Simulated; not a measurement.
# Tm3Sn4Cu4, a composed functional: a self-consistent calculation at fixed positions

Program: an electronic-structure code (development build), plane waves with its own PAW datasets. The cell is disordered. It was generated, and needn't be a real material.

## Input

Lengths are in Å, energies in eV and positions fractional. Keys for the starting density, mixing and convergence are left out.

```yaml
crystal:
  lattice:
    - [5.975328, -1.374676, 1.055118]
    - [-1.177976, 6.111182, -0.644288]
    - [-0.67703, -0.112349, 6.293155]
  atoms:
    - { symbol: Tm, position: [0.84844, 0.020644, 0.010397] }
    - { symbol: Tm, position: [0.638056, 0.189228, 0.438534] }
    - { symbol: Sn, position: [0.469759, 0.818774, 0.729077] }
    - { symbol: Sn, position: [0.105453, 0.509787, 0.061214] }
    - { symbol: Cu, position: [0.409642, 0.701016, 0.347032] }
    - { symbol: Cu, position: [0.578217, 0.284407, 0.88402] }
    - { symbol: Cu, position: [0.325519, 0.303264, 0.207786] }
    - { symbol: Cu, position: [0.346277, 0.937637, 0.089937] }
    - { symbol: Sn, position: [0.754628, 0.600139, 0.210667] }
    - { symbol: Sn, position: [0.006851, 0.998086, 0.419738] }
    - { symbol: Tm, position: [0.967458, 0.652814, 0.698037] }
kpoints:
  mp_grid: { grid: [3, 3, 3], shift: [0.0, 0.0, 0.5] }
magnetization:
  spin_polarized: false
scf:
  occupations: { method: fermi_dirac }
  lower_state_search: "off"
hamiltonian:
  pseudopotentials: { kind: paw }
  xc: { exchange: { rpbe: 0.22, slater: 0.78 }, correlation: lda }
basis:
  ecutwfc: 420
```

## Result

- Free energy: -88276.2778 eV per cell, -8025.1162 eV per atom (its zero depends on the PAW datasets)
- Energy extrapolated to zero smearing: -88275.7387 eV per cell
- Valence electrons: 201
- k-points at the start of the run: 14
- Spin: not polarised

Electrons near each atom are the smooth valence density's integral over a sphere (radii in Å: Tm 1.40, Sn 1.40, Cu 1.40). The spheres may overlap, only waves up to 11 Å⁻¹ are summed, and the values aren't ionic charges.

| Atom | Electrons |
|---|---|
| Tm 1 | 21.15 |
| Tm 2 | 21.07 |
| Sn 3 | 12.55 |
| Sn 4 | 12.69 |
| Cu 5 | 18.82 |
| Cu 6 | 18.55 |
| Cu 7 | 18.89 |
| Cu 8 | 18.86 |
| Sn 9 | 12.75 |
| Sn 10 | 12.53 |
| Tm 11 | 21.08 |

Long-wave Fourier components of the smooth valence density, as its integral over the cell times exp(-iG·r), in electrons:

| h k l | d, Å | Re | Im |
|---|---|---|---|
| 0 0 1 | 6.296 | 19.6 | -29.1 |
| 0 1 0 | 5.678 | 12.9 | 3.39 |
| 1 0 0 | 5.660 | -19.9 | 6.71 |
| 1 -1 0 | 5.220 | -22.0 | -12.9 |
| 0 1 -1 | 4.390 | 18.0 | -6.68 |
| 1 0 1 | 4.277 | -18.5 | 10.2 |
| 1 -1 1 | 4.233 | 21.0 | -21.3 |
| 1 0 -1 | 4.145 | 24.7 | -22.7 |
| 0 1 1 | 4.062 | -6.23 | -14.1 |
| 1 -1 -1 | 3.833 | -12.4 | 21.8 |
| 1 1 0 | 3.376 | 9.52 | 26.5 |
| 0 0 2 | 3.148 | -0.29 | 2.17 |
| 1 -2 0 | 3.097 | 20.0 | 28.3 |
| 2 -1 0 | 3.089 | 35.4 | -0.39 |

This state isn't known to be the ground state.
